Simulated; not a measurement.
# Li12Cl11S, LDA: a self-consistent calculation at fixed positions

Program: an electronic-structure code (development build), plane waves with its own PAW datasets. The cell is a crystal's, with a point defect. It was generated, and needn't be a real material.

## Input

Lengths are in Å, energies in eV and positions fractional. Keys for the starting density, mixing and convergence are left out.

```yaml
crystal:
  lattice:
    - [0.0, 5.11515196, 5.11515196]
    - [5.11515196, 0.0, 5.11515196]
    - [7.67272794, 7.67272794, 0.0]
  atoms:
    - { symbol: Li, position: [0.0, 0.0, 0.0] }
    - { symbol: Li, position: [0.0, 0.0, 0.333333333] }
    - { symbol: Li, position: [0.0, 0.0, 0.666666667] }
    - { symbol: Li, position: [0.0, 0.5, 0.0] }
    - { symbol: Li, position: [0.0, 0.5, 0.333333333] }
    - { symbol: Li, position: [0.0, 0.5, 0.666666667] }
    - { symbol: Li, position: [0.5, 0.0, 0.0] }
    - { symbol: Li, position: [0.5, 0.0, 0.333333333] }
    - { symbol: Li, position: [0.5, 0.0, 0.666666667] }
    - { symbol: Li, position: [0.5, 0.5, 0.0] }
    - { symbol: Li, position: [0.5, 0.5, 0.333333333] }
    - { symbol: Li, position: [0.5, 0.5, 0.666666667] }
    - { symbol: Cl, position: [0.25, 0.25, 0.166666667] }
    - { symbol: Cl, position: [0.25, 0.25, 0.5] }
    - { symbol: Cl, position: [0.25, 0.25, 0.833333333] }
    - { symbol: Cl, position: [0.25, 0.75, 0.166666667] }
    - { symbol: Cl, position: [0.25, 0.75, 0.5] }
    - { symbol: Cl, position: [0.25, 0.75, 0.833333333] }
    - { symbol: Cl, position: [0.75, 0.25, 0.166666667] }
    - { symbol: Cl, position: [0.75, 0.25, 0.5] }
    - { symbol: Cl, position: [0.75, 0.25, 0.833333333] }
    - { symbol: Cl, position: [0.75, 0.75, 0.166666667] }
    - { symbol: Cl, position: [0.75, 0.75, 0.5] }
    - { symbol: S, position: [0.75, 0.75, 0.833333333], spin: 1.0 }
kpoints:
  mp_grid: { grid: [3, 3, 2], shift: [0.5, 0.5, 0.5] }
magnetization:
  spin_polarized: true
scf:
  occupations: { method: fermi_dirac, width: 0.0473 }
hamiltonian:
  pseudopotentials: { kind: paw }
  xc: lda
basis:
  ecutwfc: 420
```

## Result

- Free energy: -14815.5518 eV per cell, -617.3147 eV per atom (its zero depends on the PAW datasets)
- Energy extrapolated to zero smearing: -14815.5251 eV per cell
- Valence electrons: 119
- k-points at the start of the run: 6
- Spin: collinear
- Total spin moment of the cell: about 1.0 μB

Electrons near each atom are the smooth valence density's integral over a sphere (radii in Å: Li 1.40, Cl 1.28, S 1.32). The spheres may overlap, only waves up to 11 Å⁻¹ are summed, and the values aren't ionic charges. The spin moments are the program's own, from other spheres that don't overlap.

| Atom | Electrons | Spin moment, μB |
|---|---|---|
| Li 1 | 2.69 | 0.00 |
| Li 2 | 2.69 | 0.00 |
| Li 3 | 2.71 | 0.01 |
| Li 4 | 2.71 | 0.01 |
| Li 5 | 2.69 | 0.00 |
| Li 6 | 2.71 | 0.01 |
| Li 7 | 2.71 | 0.01 |
| Li 8 | 2.69 | 0.00 |
| Li 9 | 2.71 | 0.01 |
| Li 10 | 2.71 | 0.01 |
| Li 11 | 2.69 | 0.00 |
| Li 12 | 2.69 | 0.00 |
| Cl 13 | 6.23 | 0.00 |
| Cl 14 | 6.23 | 0.00 |
| Cl 15 | 6.22 | 0.04 |
| Cl 16 | 6.23 | 0.01 |
| Cl 17 | 6.23 | 0.01 |
| Cl 18 | 6.22 | 0.03 |
| Cl 19 | 6.23 | 0.01 |
| Cl 20 | 6.23 | 0.01 |
| Cl 21 | 6.22 | 0.03 |
| Cl 22 | 6.23 | 0.01 |
| Cl 23 | 6.23 | 0.01 |
| S 24 | 5.14 | 0.52 |

Long-wave Fourier components of the smooth valence density, as its integral over the cell times exp(-iG·r), in electrons:

| h k l | d, Å | Re | Im |
|---|---|---|---|
| 0 0 1 | 8.860 | -0.50 | -0.86 |
| 1 1 1 | 6.265 | 0.48 | 0.83 |
| 0 1 0 | 5.907 | 0.00 | -0.97 |
| 0 1 1 | 5.907 | 0.84 | -0.48 |
| 1 0 0 | 5.907 | 0.00 | -0.97 |
| 1 0 1 | 5.907 | 0.84 | -0.48 |
| 1 1 0 | 5.115 | 0.96 | 0.00 |
| 1 1 2 | 5.115 | -0.48 | 0.84 |
| 0 0 2 | 4.430 | 0.51 | -0.89 |
| 0 1 2 | 4.298 | 0.84 | 0.48 |
| 0 1 -1 | 4.298 | -0.85 | -0.49 |
| 1 0 -1 | 4.298 | -0.85 | -0.49 |
| 1 0 2 | 4.298 | 0.84 | 0.48 |
| 1 1 -1 | 3.617 | 0.48 | -0.84 |

This state isn't known to be the ground state.
